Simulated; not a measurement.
# Mo2Ta2N2, PBE with spin-orbit coupling: a self-consistent calculation at fixed positions

Program: an electronic-structure code (development build), plane waves with its own PAW datasets. The cell is strained, with displaced atoms. It was generated, and needn't be a real material.

## Input

Lengths are in Å, energies in eV and positions fractional. Keys for the starting density, mixing and convergence are left out.

```yaml
crystal:
  lattice:
    - [3.025962, 0.012854, -0.000113]
    - [0.012854, 3.055849, -0.026769]
    - [-0.000286, -0.067768, 7.538714]
  atoms:
    - { symbol: Mo, position: [0.998407, 0.479118, 0.893451], spin: 2, spin_axis: [-4.0e-05, -0.00899, 0.99996] }
    - { symbol: Mo, position: [0.511013, 0.019988, 0.098382], spin: 2, spin_axis: [-4.0e-05, -0.00899, 0.99996] }
    - { symbol: Ta, position: [0.995358, 0.503129, 0.336808] }
    - { symbol: Ta, position: [0.483106, 0.99982, 0.65975] }
    - { symbol: "N", position: [0.994706, 0.483804, 0.616308] }
    - { symbol: "N", position: [0.477154, 0.002752, 0.378141] }
kpoints:
  mp_grid: { grid: [6, 6, 3], shift: [0.0, 0.5, 0.0] }
magnetization:
  noncollinear: true
  spin_orbit: true
scf:
  occupations: { method: fermi_dirac, width: 0.056 }
hamiltonian:
  pseudopotentials: { kind: paw_fr }
  xc: pbe
basis:
  ecutwfc: 420
```

## Result

- Free energy: -30595.8915 eV per cell, -5099.3152 eV per atom (its zero depends on the PAW datasets)
- Energy extrapolated to zero smearing: -30595.8828 eV per cell
- Valence electrons: 64
- k-points at the start of the run: 108
- Spin: spinor wavefunctions, with every site's spin moment under 0.01 μB

Electrons near each atom are the smooth valence density's integral over a sphere (radii in Å: Mo 1.40, Ta 1.40, N 1.02). The spheres may overlap, only waves up to 11 Å⁻¹ are summed, and the values aren't ionic charges.

| Atom | Electrons |
|---|---|
| Mo 1 | 13.21 |
| Mo 2 | 13.17 |
| Ta 3 | 11.77 |
| Ta 4 | 11.78 |
| N 5 | 5.23 |
| N 6 | 5.22 |

Long-wave Fourier components of the smooth valence density, as its integral over the cell times exp(-iG·r), in electrons:

| h k l | d, Å | Re | Im |
|---|---|---|---|
| 0 0 1 | 7.538 | 1.28 | 0.27 |
| 0 0 2 | 3.769 | -1.44 | 0.14 |
| 0 1 0 | 3.055 | 0.02 | -2.33 |
| 1 0 0 | 3.026 | 0.09 | -0.28 |
| 0 1 -1 | 2.849 | -0.18 | 1.27 |
| 0 1 1 | 2.814 | 0.52 | -3.82 |
| 1 0 1 | 2.808 | 0.35 | 3.61 |
| 1 0 -1 | 2.808 | -0.77 | -1.64 |
| 0 0 3 | 2.513 | 9.25 | 0.17 |
| 0 1 -2 | 2.394 | 0.83 | 13.8 |
| 1 0 2 | 2.360 | -0.33 | 14.3 |
| 1 0 -2 | 2.360 | -0.79 | -13.7 |
| 0 1 2 | 2.353 | 0.29 | -14.3 |
| 1 1 0 | 2.159 | -22.5 | -0.83 |

This state isn't known to be the ground state.
